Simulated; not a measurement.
# Ga6Hf3, r2SCAN: a self-consistent calculation at fixed positions

Program: an electronic-structure code (development build), plane waves with its own PAW datasets. The cell is a crystal's, with a point defect. It was generated, and needn't be a real material.

## Input

Lengths are in Å, energies in eV and positions fractional. Keys for the starting density, mixing and convergence are left out.

```yaml
crystal:
  lattice:
    - [-4.658798, 0.004381, 2.688628]
    - [4.678367, -0.013495, 2.722252]
    - [-0.003173, 6.751313, 2.694089]
  atoms:
    - { symbol: Ga, position: [0.615932, 0.614889, 0.025108] }
    - { symbol: Ga, position: [0.379765, 0.855056, 0.500366] }
    - { symbol: Hf, position: [0.680754, 0.068006, 0.092025] }
    - { symbol: Hf, position: [0.268015, 0.872436, 0.905411] }
    - { symbol: Hf, position: [0.628756, 0.494879, 0.384853] }
    - { symbol: Ga, position: [0.197882, 0.57082, 0.210614] }
    - { symbol: Ga, position: [0.786108, 0.442831, 0.781111] }
    - { symbol: Ga, position: [0.278415, 0.428007, 0.76985] }
    - { symbol: Ga, position: [0.215397, 0.081749, 0.268726] }
kpoints:
  mp_grid: { grid: [4, 4, 3], shift: [0.0, 0.0, 0.0] }
magnetization:
  spin_polarized: false
scf:
  occupations: { method: gaussian, width: 0.0422 }
  lower_state_search: "off"
hamiltonian:
  pseudopotentials: { kind: paw }
  xc: r2scan
basis:
  ecutwfc: 500
```

## Result

- Free energy: -69939.5202 eV per cell, -7771.0578 eV per atom (its zero depends on the PAW datasets)
- Energy extrapolated to zero smearing: -69939.5180 eV per cell
- Valence electrons: 156
- k-points at the start of the run: 26
- Spin: not polarised

Electrons near each atom are the smooth valence density's integral over a sphere (radii in Å: Ga 1.40, Hf 1.40). The spheres may overlap, only waves up to 11 Å⁻¹ are summed, and the values aren't ionic charges.

| Atom | Electrons |
|---|---|
| Ga 1 | 12.69 |
| Ga 2 | 12.23 |
| Hf 3 | 24.41 |
| Hf 4 | 24.17 |
| Hf 5 | 23.93 |
| Ga 6 | 12.73 |
| Ga 7 | 12.37 |
| Ga 8 | 12.23 |
| Ga 9 | 12.37 |

Long-wave Fourier components of the smooth valence density, as its integral over the cell times exp(-iG·r), in electrons:

| h k l | d, Å | Re | Im |
|---|---|---|---|
| 0 0 1 | 6.756 | 26.9 | -17.1 |
| 1 -1 0 | 4.668 | -19.0 | -14.1 |
| 0 1 0 | 4.442 | -8.58 | 12.3 |
| 0 1 1 | 4.429 | 18.0 | -1.61 |
| 1 0 0 | 4.412 | -35.5 | -7.51 |
| 1 0 1 | 4.410 | 15.5 | 10.5 |
| 1 -1 1 | 3.848 | -14.8 | 1.88 |
| 1 -1 -1 | 3.834 | -22.3 | 22.7 |
| 0 0 2 | 3.378 | -0.56 | 19.3 |
| 0 1 -1 | 3.258 | 23.5 | 10.0 |
| 0 1 2 | 3.243 | 13.2 | 4.41 |
| 1 0 -1 | 3.242 | -9.43 | -6.78 |
| 1 0 2 | 3.239 | -6.56 | 12.7 |
| 1 -1 2 | 2.742 | 26.6 | 12.2 |

This state isn't known to be the ground state.
